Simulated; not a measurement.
# Tm4Sb4, PBE: a self-consistent calculation at fixed positions

Program: an electronic-structure code (development build), plane waves with its own PAW datasets. The cell is strained, with displaced atoms. It was generated, and needn't be a real material.

## Input

Lengths are in Å, energies in eV and positions fractional. Keys for the starting density, mixing and convergence are left out.

```yaml
crystal:
  lattice:
    - [-6.161946, -0.014327, 0.018898]
    - [-0.018898, 0.01017, 6.113238]
    - [3.085851, 6.100451, 3.05734]
  atoms:
    - { symbol: Tm, position: [0.98704, 0.051611, 0.967388] }
    - { symbol: Tm, position: [0.521428, 0.499659, 0.978789] }
    - { symbol: Tm, position: [0.677055, 0.755001, 0.484919] }
    - { symbol: Tm, position: [0.275627, 0.234953, 0.526689] }
    - { symbol: Sb, position: [0.771009, 0.238351, 0.51773] }
    - { symbol: Sb, position: [0.257363, 0.779832, 0.522932] }
    - { symbol: Sb, position: [0.96631, 0.508725, 0.991456] }
    - { symbol: Sb, position: [0.484253, 0.026064, 0.988861] }
kpoints:
  mp_grid: { grid: [4, 4, 3], shift: [0.5, 0.5, 0.0] }
magnetization:
  spin_polarized: false
scf:
  occupations: { method: fermi_dirac }
  lower_state_search: "off"
hamiltonian:
  pseudopotentials: { kind: paw }
  xc: pbe
basis:
  ecutwfc: 420
```

## Result

- Free energy: -77588.8052 eV per cell, -9698.6006 eV per atom (its zero depends on the PAW datasets)
- Energy extrapolated to zero smearing: -77588.0577 eV per cell
- Valence electrons: 152
- k-points at the start of the run: 24
- Spin: not polarised

Electrons near each atom are the smooth valence density's integral over a sphere (radii in Å: Tm 1.40, Sb 1.40). The spheres may overlap, only waves up to 11 Å⁻¹ are summed, and the values aren't ionic charges.

| Atom | Electrons |
|---|---|
| Tm 1 | 20.90 |
| Tm 2 | 20.95 |
| Tm 3 | 20.88 |
| Tm 4 | 20.89 |
| Sb 5 | 13.30 |
| Sb 6 | 13.32 |
| Sb 7 | 13.29 |
| Sb 8 | 13.33 |

Long-wave Fourier components of the smooth valence density, as its integral over the cell times exp(-iG·r), in electrons:

| h k l | d, Å | Re | Im |
|---|---|---|---|
| 0 0 1 | 6.088 | -0.05 | 13.4 |
| 1 0 -1 | 5.508 | 5.91 | 5.73 |
| 1 0 0 | 5.487 | -11.1 | 3.83 |
| 0 1 1 | 5.471 | -0.92 | -5.60 |
| 0 1 0 | 5.456 | 4.61 | -7.91 |
| 1 1 0 | 4.353 | 0.84 | -17.9 |
| 1 -1 -1 | 4.326 | 0.44 | -9.28 |
| 1 1 -1 | 3.543 | 24.9 | -3.93 |
| 1 1 1 | 3.539 | 26.4 | 7.26 |
| 1 -1 -2 | 3.536 | 27.0 | -7.64 |
| 1 -1 0 | 3.517 | 24.9 | 3.49 |
| 1 0 -2 | 3.397 | 0.29 | 2.47 |
| 0 1 2 | 3.387 | -3.06 | -4.48 |
| 1 0 1 | 3.382 | 12.9 | 7.43 |

This state isn't known to be the ground state.
